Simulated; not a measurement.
# SrN, PBE: a self-consistent calculation at fixed positions

Program: an electronic-structure code (development build), plane waves with its own PAW datasets. The system is an isolated atom, molecule or cluster in a periodic box.

## Input

Lengths are in Å, energies in eV and positions fractional. Keys for the starting density, mixing and convergence are left out.

```yaml
crystal:
  lattice:
    - [9.590594, 0.0, 0.0]
    - [0.0, 7.650978, 0.0]
    - [0.0, 0.0, 9.016333]
  atoms:
    - { symbol: Sr, position: [0.076138, 0.460864, 0.784179] }
    - { symbol: "N", position: [0.226812, 0.634889, 0.933621] }
kpoints:
  mp_grid: { grid: [1, 1, 1], shift: [0.0, 0.0, 0.0] }
magnetization:
  spin_polarized: false
scf:
  occupations: { method: fermi_dirac }
  lower_state_search: "off"
hamiltonian:
  pseudopotentials: { kind: paw }
  xc: pbe
basis:
  ecutwfc: 420
```

## Result

- Free energy: -3922.8408 eV per cell, -1961.4204 eV per atom (its zero depends on the PAW datasets)
- Energy extrapolated to zero smearing: -3922.7161 eV per cell
- Valence electrons: 15
- k-points at the start of the run: 1
- Spin: not polarised

Electrons near each atom are the smooth valence density's integral over a sphere (radii in Å: Sr 1.40, N 1.02). The spheres may overlap, only waves up to 11 Å⁻¹ are summed, and the values aren't ionic charges.

| Atom | Electrons |
|---|---|
| Sr 1 | 8.05 |
| N 2 | 4.32 |

Long-wave Fourier components of the smooth valence density, as its integral over the cell times exp(-iG·r), in electrons:

| h k l | d, Å | Re | Im |
|---|---|---|---|
| 1 0 0 | 9.591 | 8.35 | -9.24 |
| 0 0 1 | 9.016 | 6.68 | 10.4 |
| 0 1 0 | 7.651 | -11.3 | 1.96 |
| 1 0 1 | 6.569 | 7.64 | 1.65 |
| 1 0 -1 | 6.569 | -3.40 | -12.5 |
| 1 1 0 | 5.981 | -4.03 | 5.52 |
| 1 -1 0 | 5.981 | -9.86 | 7.73 |
| 0 1 1 | 5.834 | -4.26 | -5.31 |
| 0 1 -1 | 5.834 | -4.83 | 11.4 |
| 1 1 1 | 4.984 | -1.67 | -1.50 |
| 1 1 -1 | 4.984 | 4.26 | 9.07 |
| 1 -1 1 | 4.984 | -10.3 | -3.49 |
| 1 -1 -1 | 4.984 | 0.94 | 10.0 |
| 2 0 0 | 4.795 | -0.37 | -6.91 |

This state isn't known to be the ground state.
